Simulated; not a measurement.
# ZnLuAu2, PBE: a self-consistent calculation at fixed positions

Program: an electronic-structure code (development build), plane waves with its own PAW datasets. The cell is a known structure type with other elements put in, then strained and with its atoms displaced. It was generated, and needn't be a real material.

## Input

Lengths are in Å, energies in eV and positions fractional. Keys for the starting density, mixing and convergence are left out.

```yaml
crystal:
  lattice:
    - [0.009363, 3.456855, 3.350817]
    - [3.198377, 0.035384, 3.324795]
    - [3.273921, 3.506379, -0.040161]
  atoms:
    - { symbol: Zn, position: [0.497931, 0.457356, 0.547082] }
    - { symbol: Lu, position: [0.921896, 0.009872, 0.052975] }
    - { symbol: Au, position: [0.261687, 0.2893, 0.253103] }
    - { symbol: Au, position: [0.741859, 0.795235, 0.724969] }
kpoints:
  mp_grid: { grid: [5, 5, 5], shift: [0.0, 0.0, 0.5] }
magnetization:
  spin_polarized: false
scf:
  occupations: { method: fermi_dirac }
  lower_state_search: "off"
hamiltonian:
  pseudopotentials: { kind: paw }
  xc: pbe
basis:
  ecutwfc: 420
```

## Result

- Free energy: -44351.7969 eV per cell, -11087.9492 eV per atom (its zero depends on the PAW datasets)
- Energy extrapolated to zero smearing: -44351.7648 eV per cell
- Valence electrons: 75
- k-points at the start of the run: 63
- Spin: not polarised

Electrons near each atom are the smooth valence density's integral over a sphere (radii in Å: Zn 1.40, Lu 1.40, Au 1.40). The spheres may overlap, only waves up to 11 Å⁻¹ are summed, and the values aren't ionic charges.

| Atom | Electrons |
|---|---|
| Zn 1 | 11.26 |
| Lu 2 | 23.08 |
| Au 3 | 17.98 |
| Au 4 | 17.98 |

Long-wave Fourier components of the smooth valence density, as its integral over the cell times exp(-iG·r), in electrons:

| h k l | d, Å | Re | Im |
|---|---|---|---|
| 0 0 1 | 3.929 | 6.88 | -3.82 |
| 1 1 1 | 3.865 | 13.5 | 1.25 |
| 1 0 0 | 3.853 | 5.88 | 9.09 |
| 0 1 0 | 3.810 | 10.7 | -3.84 |
| 1 0 1 | 3.463 | 1.11 | -1.11 |
| 1 1 0 | 3.357 | 0.55 | 17.2 |
| 0 1 1 | 3.230 | 0.87 | -2.28 |
| 0 1 -1 | 2.415 | 37.9 | 1.81 |
| 2 1 1 | 2.406 | 37.3 | 4.21 |
| 1 1 2 | 2.393 | 39.0 | -8.15 |
| 1 0 -1 | 2.351 | 34.5 | 11.3 |
| 1 -1 0 | 2.333 | 36.3 | 10.2 |
| 1 2 1 | 2.305 | 36.6 | -5.64 |
| 1 0 2 | 2.090 | 11.0 | 1.82 |

This state isn't known to be the ground state.
